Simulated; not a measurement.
# Yb3Ga3Mg3, r2SCAN: a self-consistent calculation at fixed positions

Program: an electronic-structure code (development build), plane waves with its own PAW datasets. The cell is disordered. It was generated, and needn't be a real material.

## Input

Lengths are in Å, energies in eV and positions fractional. Keys for the starting density, mixing and convergence are left out.

```yaml
crystal:
  lattice:
    - [5.834948, 0.732974, -0.106809]
    - [0.441928, 5.031797, 0.350593]
    - [0.433763, 0.135674, 6.665469]
  atoms:
    - { symbol: Yb, position: [0.114554, 0.415105, 0.257386] }
    - { symbol: Yb, position: [0.494348, 0.205721, 0.599928] }
    - { symbol: Yb, position: [0.690807, 0.6842, 0.905682] }
    - { symbol: Ga, position: [0.89607, 0.975603, 0.211678] }
    - { symbol: Ga, position: [0.091585, 0.817361, 0.528777] }
    - { symbol: Ga, position: [0.176247, 0.537471, 0.842766] }
    - { symbol: Mg, position: [0.951528, 0.16046, 0.785861] }
    - { symbol: Mg, position: [0.701682, 0.673823, 0.469291] }
    - { symbol: Mg, position: [0.357251, 0.864673, 0.221254] }
kpoints:
  mp_grid: { grid: [3, 4, 3], shift: [0.5, 0.0, 0.5] }
magnetization:
  spin_polarized: false
scf:
  occupations: { method: fermi_dirac }
  lower_state_search: standard
hamiltonian:
  pseudopotentials: { kind: paw }
  xc: r2scan
basis:
  ecutwfc: 500
```

## Result

- Free energy: -58565.7062 eV per cell, -6507.3007 eV per atom (its zero depends on the PAW datasets)
- Energy extrapolated to zero smearing: -58565.5439 eV per cell
- Valence electrons: 141
- k-points at the start of the run: 19
- Spin: not polarised

Electrons near each atom are the smooth valence density's integral over a sphere (radii in Å: Yb 1.40, Ga 1.40, Mg 1.40). The spheres may overlap, only waves up to 11 Å⁻¹ are summed, and the values aren't ionic charges.

| Atom | Electrons |
|---|---|
| Yb 1 | 22.20 |
| Yb 2 | 22.12 |
| Yb 3 | 22.12 |
| Ga 4 | 12.20 |
| Ga 5 | 12.36 |
| Ga 6 | 12.20 |
| Mg 7 | 9.12 |
| Mg 8 | 9.26 |
| Mg 9 | 9.16 |

Long-wave Fourier components of the smooth valence density, as its integral over the cell times exp(-iG·r), in electrons:

| h k l | d, Å | Re | Im |
|---|---|---|---|
| 0 0 1 | 6.648 | -8.15 | 1.88 |
| 1 0 0 | 5.749 | 11.5 | -0.39 |
| 0 1 0 | 4.933 | -9.20 | 9.99 |
| 1 0 1 | 4.414 | -6.13 | -9.70 |
| 1 0 -1 | 4.286 | 22.6 | 29.4 |
| 1 1 0 | 4.194 | -22.7 | 13.2 |
| 0 1 1 | 4.137 | -8.74 | 11.6 |
| 0 1 -1 | 3.806 | -14.4 | 17.1 |
| 1 1 1 | 3.711 | -11.8 | -14.5 |
| 1 -1 0 | 3.413 | 10.5 | 6.97 |
| 1 1 -1 | 3.404 | -0.87 | -24.9 |
| 0 0 2 | 3.324 | -15.4 | 5.49 |
| 1 -1 -1 | 3.090 | -8.84 | 21.8 |
| 1 -1 1 | 2.985 | 27.4 | 34.4 |

This state isn't known to be the ground state.
